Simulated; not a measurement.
# Ag2Te4Ga2, r2SCAN: a self-consistent calculation at fixed positions

Program: an electronic-structure code (development build), plane waves with its own PAW datasets. The cell is strained, with displaced atoms. It was generated, and needn't be a real material.

## Input

Lengths are in Å, energies in eV and positions fractional. Keys for the starting density, mixing and convergence are left out.

```yaml
crystal:
  lattice:
    - [0.085127, 6.333132, 0.040562]
    - [6.460277, 0.085127, -0.042763]
    - [3.313302, 3.170619, -5.878663]
  atoms:
    - { symbol: Ag, position: [0.993673, 0.974676, 0.005132] }
    - { symbol: Ag, position: [0.738402, 0.236944, 0.508878] }
    - { symbol: Te, position: [0.372722, 0.4299, 0.727748] }
    - { symbol: Te, position: [0.599434, 0.124211, 0.250943] }
    - { symbol: Te, position: [0.812885, 0.897099, 0.777606] }
    - { symbol: Te, position: [0.190373, 0.646381, 0.191523] }
    - { symbol: Ga, position: [0.513497, 0.488259, 0.024039] }
    - { symbol: Ga, position: [0.266199, 0.762009, 0.510517] }
kpoints:
  mp_grid: { grid: [3, 3, 3], shift: [0.5, 0.5, 0.0] }
magnetization:
  spin_polarized: false
scf:
  occupations: { method: fermi_dirac }
  lower_state_search: "off"
hamiltonian:
  pseudopotentials: { kind: paw }
  xc: r2scan
basis:
  ecutwfc: 500
```

## Result

- Free energy: -50767.9013 eV per cell, -6345.9877 eV per atom (its zero depends on the PAW datasets)
- Energy extrapolated to zero smearing: -50767.9001 eV per cell
- Valence electrons: 128
- k-points at the start of the run: 14
- Spin: not polarised

Electrons near each atom are the smooth valence density's integral over a sphere (radii in Å: Ag 1.40, Te 1.40, Ga 1.40). The spheres may overlap, only waves up to 11 Å⁻¹ are summed, and the values aren't ionic charges.

| Atom | Electrons |
|---|---|
| Ag 1 | 18.12 |
| Ag 2 | 18.17 |
| Te 3 | 14.24 |
| Te 4 | 14.29 |
| Te 5 | 14.28 |
| Te 6 | 14.25 |
| Ga 7 | 12.27 |
| Ga 8 | 12.07 |

Long-wave Fourier components of the smooth valence density, as the integral over the cell of the density times exp(-iG·r), in electrons:

| h k l | d, Å | Re | Im |
|---|---|---|---|
| 0 0 1 | 5.877 | 5.16 | 0.04 |
| 0 1 1 | 5.693 | 1.99 | 11.2 |
| 0 1 0 | 5.627 | 7.31 | 0.16 |
| 1 0 0 | 5.605 | -7.14 | 5.03 |
| 1 0 1 | 5.543 | 5.32 | -1.65 |
| 1 1 1 | 4.583 | -0.04 | 3.06 |
| 1 -1 0 | 4.462 | -2.05 | 8.84 |
| 1 1 2 | 3.614 | 49.2 | -46.5 |
| 1 1 0 | 3.613 | 52.1 | 43.9 |
| 1 -1 -1 | 3.586 | 52.4 | -38.3 |
| 1 -1 1 | 3.522 | 35.4 | 33.6 |
| 0 1 2 | 3.370 | 6.68 | 8.36 |
| 1 0 -1 | 3.351 | 14.2 | -6.07 |
| 0 1 -1 | 3.329 | 3.91 | 11.7 |

This state isn't known to be the ground state.
